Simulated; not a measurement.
# Hf2Te2Ge2, BLYP: a self-consistent calculation at fixed positions

Program: an electronic-structure code (development build), plane waves with its own PAW datasets. The cell is strained, with displaced atoms. It was generated, and needn't be a real material.

## Input

Lengths are in Å, energies in eV and positions fractional. Keys for the starting density, mixing and convergence are left out.

```yaml
crystal:
  lattice:
    - [3.717003, -0.009149, 0.020954]
    - [-0.009149, 3.730889, 0.040207]
    - [0.046022, 0.088311, 8.592095]
  atoms:
    - { symbol: Hf, position: [0.970951, 0.494951, 0.243553] }
    - { symbol: Hf, position: [0.492766, 0.972662, 0.769017] }
    - { symbol: Te, position: [0.991868, 0.505289, 0.641029] }
    - { symbol: Te, position: [0.525202, 0.956583, 0.375778] }
    - { symbol: Ge, position: [0.999618, 0.999444, 0.989379] }
    - { symbol: Ge, position: [0.520999, 0.448435, 0.007037] }
kpoints:
  mp_grid: { grid: [5, 5, 2], shift: [0.5, 0.0, 0.0] }
magnetization:
  spin_polarized: false
scf:
  occupations: { method: cold, width: 0.0798 }
  lower_state_search: "off"
hamiltonian:
  pseudopotentials: { kind: paw }
  xc: blyp
basis:
  ecutwfc: 420
```

## Result

- Free energy: -54096.2515 eV per cell, -9016.0419 eV per atom (its zero depends on the PAW datasets)
- Energy extrapolated to zero smearing: -54096.2521 eV per cell
- Valence electrons: 112
- k-points at the start of the run: 26
- Spin: not polarised

Electrons near each atom are the smooth valence density's integral over a sphere (radii in Å: Hf 1.40, Te 1.40, Ge 1.40). The spheres may overlap, only waves up to 11 Å⁻¹ are summed, and the values aren't ionic charges.

| Atom | Electrons |
|---|---|
| Hf 1 | 24.13 |
| Hf 2 | 24.21 |
| Te 3 | 14.40 |
| Te 4 | 14.42 |
| Ge 5 | 13.39 |
| Ge 6 | 13.38 |

Long-wave Fourier components of the smooth valence density, as its integral over the cell times exp(-iG·r), in electrons:

| h k l | d, Å | Re | Im |
|---|---|---|---|
| 0 0 1 | 8.590 | 10.5 | 1.20 |
| 0 0 2 | 4.295 | -20.7 | 4.02 |
| 0 1 0 | 3.730 | -0.11 | 2.72 |
| 1 0 0 | 3.717 | -0.12 | 6.48 |
| 0 1 1 | 3.448 | -0.78 | 18.1 |
| 1 0 1 | 3.425 | 4.42 | -20.7 |
| 1 0 -1 | 3.397 | -5.79 | 20.5 |
| 0 1 -1 | 3.396 | 3.65 | -28.2 |
| 0 0 3 | 2.863 | 24.8 | -0.70 |
| 0 1 2 | 2.846 | -0.16 | 19.7 |
| 1 0 2 | 2.826 | -2.42 | -22.0 |
| 1 0 -2 | 2.795 | -1.54 | 19.6 |
| 0 1 -2 | 2.787 | 6.01 | -29.7 |
| 1 -1 0 | 2.640 | -30.2 | -1.61 |

This state isn't known to be the ground state.
